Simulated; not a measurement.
# O2TmRb, a composed functional: a self-consistent calculation at fixed positions

Program: an electronic-structure code (development build), plane waves with its own PAW datasets. The cell is strained, with displaced atoms. It was generated, and needn't be a real material.

## Input

Lengths are in Å, energies in eV and positions fractional. Keys for the starting density, mixing and convergence are left out.

```yaml
crystal:
  lattice:
    - [1.821515, 3.020838, 0.071032]
    - [-1.682711, 2.940699, -0.064199]
    - [0.207945, -1.979764, 6.068195]
  atoms:
    - { symbol: O, position: [0.272087, 0.217515, 0.672296] }
    - { symbol: O, position: [0.764323, 0.75643, 0.32495] }
    - { symbol: Tm, position: [0.458487, 0.514679, 0.498451], spin: 2.0 }
    - { symbol: Rb, position: [0.99971, 0.077641, 0.01134] }
kpoints:
  mp_grid: { grid: [4, 4, 2], shift: [0, 0, 0] }
magnetization:
  spin_polarized: true
scf:
  occupations: { method: cold, width: 0.0428 }
hamiltonian:
  pseudopotentials: { kind: paw }
  xc:
    exchange: pbe
    correlation: pbe
    exx: { coeff: 0.352, omega: 0.214 }
basis:
  ecutwfc: 420
```

## Result

The hybrid ran on the mesh above. Its free energy and density were then corrected to a 6×6×3 mesh, by adding the change that a PBE run showed between the two meshes.

- Free energy: -17321.2873 eV per cell, -4330.3218 eV per atom (its zero depends on the PAW datasets)
- Valence electrons: 44
- k-points at the start of the run: 20
- Spin: collinear
- Total spin moment of the cell: about 2.0 μB

Electrons near each atom are the smooth valence density's integral over a sphere (radii in Å: O 0.95, Tm 1.40, Rb 1.40). The spheres may overlap, only waves up to 11 Å⁻¹ are summed, and the values aren't ionic charges. The spin moments are the program's own, from other spheres that don't overlap.

| Atom | Electrons | Spin moment, μB |
|---|---|---|
| O 1 | 5.80 | 0.00 |
| O 2 | 5.78 | 0.00 |
| Tm 3 | 21.02 | 1.97 |
| Rb 4 | 7.57 | 0.00 |

Long-wave Fourier components of the smooth valence density, as the integral over the cell of the density times exp(-iG·r), in electrons:

| h k l | d, Å | Re | Im |
|---|---|---|---|
| 0 0 1 | 6.056 | -18.6 | -0.75 |
| 1 0 0 | 3.068 | -11.2 | -4.05 |
| 0 0 2 | 3.028 | 14.5 | -0.36 |
| 1 1 -1 | 2.939 | -8.04 | -4.22 |
| 0 1 0 | 2.885 | -10.5 | -0.35 |
| 0 1 -1 | 2.867 | 10.3 | -3.75 |
| 1 0 -1 | 2.853 | 10.8 | 5.01 |
| 1 1 0 | 2.830 | 9.40 | 1.03 |
| 1 0 1 | 2.634 | 25.0 | 2.81 |
| 1 1 -2 | 2.491 | 21.9 | 0.71 |
| 0 1 1 | 2.403 | 22.3 | -2.06 |
| 0 1 -2 | 2.373 | -5.04 | 0.91 |
| 1 1 1 | 2.303 | -6.62 | -3.82 |
| 1 0 -2 | 2.270 | -4.05 | -3.51 |

This state isn't known to be the ground state. The atoms' spin moments are those before the correction to the finer mesh. A hybrid can settle in a wrong state on a partly filled d or f shell, so these values are doubtful.
